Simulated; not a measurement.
# Sb2Pt2Mn2, r2SCAN: a self-consistent calculation at fixed positions

Program: an electronic-structure code (development build), plane waves with its own PAW datasets. The cell is a known structure type with other elements put in, at an estimated volume. It was generated, and needn't be a real material.

## Input

Lengths are in Å, energies in eV and positions fractional. Keys for the starting density, mixing and convergence are left out.

```yaml
crystal:
  lattice:
    - [4.604653, 0.0, 0.0]
    - [-2.302327, 3.987749, 0.0]
    - [0.0, 0.0, 5.932428]
  atoms:
    - { symbol: Sb, position: [0.3333, 0.6667, 0.75] }
    - { symbol: Sb, position: [0.6666, 0.3333, 0.25] }
    - { symbol: Pt, position: [0.3333, 0.6667, 0.25] }
    - { symbol: Pt, position: [0.6666, 0.3333, 0.75] }
    - { symbol: Mn, position: [0.0, 0.0, 0.0] }
    - { symbol: Mn, position: [0.0, 0.0, 0.5] }
kpoints:
  mp_grid: { grid: [5, 5, 3], shift: [0.0, 0.0, 0.0] }
magnetization:
  spin_polarized: false
scf:
  occupations: { method: methfessel_paxton, width: 0.0358 }
  lower_state_search: "off"
hamiltonian:
  pseudopotentials: { kind: paw }
  xc: r2scan
basis:
  ecutwfc: 500
```

## Result

- Free energy: -45876.4064 eV per cell, -7646.0677 eV per atom (its zero depends on the PAW datasets)
- Energy extrapolated to zero smearing: -45876.4064 eV per cell
- Valence electrons: 96
- k-points at the start of the run: 18
- Spin: not polarised

Electrons near each atom are the smooth valence density's integral over a sphere (radii in Å: Sb 1.40, Pt 1.40, Mn 1.40). The spheres may overlap, only waves up to 11 Å⁻¹ are summed, and the values aren't ionic charges.

| Atom | Electrons |
|---|---|
| Sb 1 | 13.15 |
| Sb 2 | 13.15 |
| Pt 3 | 17.08 |
| Pt 4 | 17.08 |
| Mn 5 | 14.10 |
| Mn 6 | 14.10 |

Long-wave Fourier components of the smooth valence density, as its integral over the cell times exp(-iG·r), in electrons:

| h k l | d, Å | Re | Im |
|---|---|---|---|
| 0 1 0 | 3.988 | -0.15 | 0.00 |
| 1 0 0 | 3.988 | -0.17 | -0.01 |
| 1 -1 0 | 3.988 | -0.17 | -0.01 |
| 0 1 1 | 3.309 | 4.01 | 0.00 |
| 0 1 -1 | 3.309 | -4.01 | 0.00 |
| 1 0 1 | 3.309 | -4.01 | 0.00 |
| 1 0 -1 | 3.309 | 4.01 | 0.00 |
| 1 -1 1 | 3.309 | 4.01 | 0.00 |
| 1 -1 -1 | 3.309 | -4.01 | 0.00 |
| 0 0 2 | 2.966 | -18.4 | 0.00 |
| 0 1 2 | 2.380 | 33.1 | 0.00 |
| 0 1 -2 | 2.380 | 33.1 | 0.00 |
| 1 0 2 | 2.380 | 33.1 | 0.00 |
| 1 0 -2 | 2.380 | 33.1 | 0.00 |

This state isn't known to be the ground state.
